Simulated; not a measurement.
# Gd4Ir8, PBE: a self-consistent calculation at fixed positions

Program: an electronic-structure code (development build), plane waves with its own PAW datasets. The cell matches entry 2310173 of the Crystallography Open Database, at 1.000 times its volume per atom.

## Input

Lengths are in Å, energies in eV and positions fractional. Keys for the starting density, mixing and convergence are left out.

```yaml
crystal:
  lattice:
    - [0.0, 7.54881158, 7.54881158]
    - [3.77440579, 0.0, 3.77440579]
    - [3.77440579, 3.77440579, 0.0]
  atoms:
    - { symbol: Gd, position: [0.0, 0.0, 0.0], spin: 7.0 }
    - { symbol: Gd, position: [0.5, 0.0, 0.0], spin: 7.0 }
    - { symbol: Gd, position: [0.125, 0.25, 0.25], spin: 7.0 }
    - { symbol: Gd, position: [0.625, 0.25, 0.25], spin: 7.0 }
    - { symbol: Ir, position: [0.3125, 0.625, 0.625], spin: 1.0 }
    - { symbol: Ir, position: [0.8125, 0.625, 0.625], spin: 1.0 }
    - { symbol: Ir, position: [0.0625, 0.625, 0.625], spin: 1.0 }
    - { symbol: Ir, position: [0.5625, 0.625, 0.625], spin: 1.0 }
    - { symbol: Ir, position: [0.3125, 0.625, 0.125], spin: 1.0 }
    - { symbol: Ir, position: [0.8125, 0.625, 0.125], spin: 1.0 }
    - { symbol: Ir, position: [0.3125, 0.125, 0.625], spin: 1.0 }
    - { symbol: Ir, position: [0.8125, 0.125, 0.625], spin: 1.0 }
kpoints:
  mp_grid: { grid: [2, 4, 4], shift: [0.0, 0.0, 0.0] }
magnetization:
  spin_polarized: true
scf:
  occupations: { method: fermi_dirac }
hamiltonian:
  pseudopotentials: { kind: paw }
  xc: pbe
basis:
  ecutwfc: 420
```

## Result

- Free energy: -132820.7255 eV per cell, -11068.3938 eV per atom (its zero depends on the PAW datasets)
- Energy extrapolated to zero smearing: -132820.5889 eV per cell
- Valence electrons: 208
- k-points at the start of the run: 8
- Spin: collinear

Electrons near each atom are the smooth valence density's integral over a sphere (radii in Å: Gd 1.40, Ir 1.40). The spheres may overlap, only waves up to 11 Å⁻¹ are summed, and the values aren't ionic charges. The spin moments are the program's own, from other spheres that don't overlap.

| Atom | Electrons | Spin moment, μB |
|---|---|---|
| Gd 1 | 15.84 | 6.97 |
| Gd 2 | 15.84 | 6.97 |
| Gd 3 | 15.84 | 6.97 |
| Gd 4 | 15.84 | 6.97 |
| Ir 5 | 16.14 | -0.07 |
| Ir 6 | 16.14 | -0.07 |
| Ir 7 | 16.14 | -0.07 |
| Ir 8 | 16.14 | -0.07 |
| Ir 9 | 16.14 | -0.07 |
| Ir 10 | 16.14 | -0.07 |
| Ir 11 | 16.14 | -0.07 |
| Ir 12 | 16.14 | -0.07 |

Long-wave Fourier components of the smooth valence density, as its integral over the cell times exp(-iG·r), in electrons:

| h k l | d, Å | Re | Im |
|---|---|---|---|
| 0 1 0 | 4.358 | -10.0 | 10.0 |
| 2 0 0 | 4.358 | -10.0 | 10.0 |
| 0 0 1 | 4.358 | -10.0 | 10.0 |
| 2 1 1 | 4.358 | -10.0 | -10.0 |
| 2 -1 0 | 2.669 | 37.0 | 0.00 |
| 0 1 -1 | 2.669 | 37.0 | 0.00 |
| 2 0 -1 | 2.669 | 37.0 | 0.00 |
| 2 1 2 | 2.669 | 37.0 | 0.00 |
| 2 2 1 | 2.669 | 37.0 | 0.00 |
| 4 1 1 | 2.669 | 37.0 | 0.00 |
| 2 -1 1 | 2.276 | 35.6 | -35.6 |
| 2 -1 -1 | 2.276 | 35.6 | 35.6 |
| 0 1 2 | 2.276 | 35.6 | 35.6 |
| 0 2 1 | 2.276 | 35.6 | 35.6 |

This state isn't known to be the ground state.
